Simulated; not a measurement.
# Mg2Sb4, PBE: a self-consistent calculation at fixed positions

Program: an electronic-structure code (development build), plane waves with its own PAW datasets. The cell is a known structure type with other elements put in, at an estimated volume. It was generated, and needn't be a real material.

## Input

Lengths are in Å, energies in eV and positions fractional. Keys for the starting density, mixing and convergence are left out.

```yaml
crystal:
  lattice:
    - [4.954763, 0.0, 0.0]
    - [-2.477381, 4.290952, 0.0]
    - [0.0, 0.0, 7.965497]
  atoms:
    - { symbol: Mg, position: [0.0, 0.0, 0.25] }
    - { symbol: Mg, position: [0.0, 0.0, 0.75] }
    - { symbol: Sb, position: [0.3333, 0.6667, 0.45] }
    - { symbol: Sb, position: [0.6666, 0.3333, 0.95] }
    - { symbol: Sb, position: [0.3333, 0.6667, 0.05] }
    - { symbol: Sb, position: [0.6667, 0.3334, 0.55] }
kpoints:
  mp_grid: { grid: [4, 4, 3], shift: [0.0, 0.0, 0.0] }
magnetization:
  spin_polarized: false
scf:
  occupations: { method: fermi_dirac }
  lower_state_search: "off"
hamiltonian:
  pseudopotentials: { kind: paw }
  xc: pbe
basis:
  ecutwfc: 420
```

## Result

- Free energy: -29784.3082 eV per cell, -4964.0514 eV per atom (its zero depends on the PAW datasets)
- Energy extrapolated to zero smearing: -29784.2359 eV per cell
- Valence electrons: 80
- k-points at the start of the run: 17
- Spin: not polarised

Electrons near each atom are the smooth valence density's integral over a sphere (radii in Å: Mg 1.40, Sb 1.40). The spheres may overlap, only waves up to 11 Å⁻¹ are summed, and the values aren't ionic charges.

| Atom | Electrons |
|---|---|
| Mg 1 | 8.73 |
| Mg 2 | 8.73 |
| Sb 3 | 13.07 |
| Sb 4 | 13.07 |
| Sb 5 | 13.07 |
| Sb 6 | 13.07 |

Long-wave Fourier components of the smooth valence density, as its integral over the cell times exp(-iG·r), in electrons:

| h k l | d, Å | Re | Im |
|---|---|---|---|
| 0 1 0 | 4.291 | -6.33 | 0.00 |
| 1 0 0 | 4.291 | -6.33 | 0.00 |
| 1 -1 0 | 4.291 | -6.34 | -0.01 |
| 0 0 2 | 3.983 | 19.1 | 0.00 |
| 0 1 1 | 3.778 | 11.2 | 0.00 |
| 0 1 -1 | 3.778 | -11.2 | 0.00 |
| 1 0 1 | 3.778 | -11.2 | 0.00 |
| 1 0 -1 | 3.778 | 11.2 | 0.00 |
| 1 -1 1 | 3.778 | 11.2 | 0.00 |
| 1 -1 -1 | 3.778 | -11.2 | 0.00 |
| 0 1 2 | 2.919 | -27.9 | 0.00 |
| 0 1 -2 | 2.919 | -27.9 | 0.00 |
| 1 0 2 | 2.919 | -27.9 | 0.00 |
| 1 0 -2 | 2.919 | -27.9 | 0.00 |

This state isn't known to be the ground state.
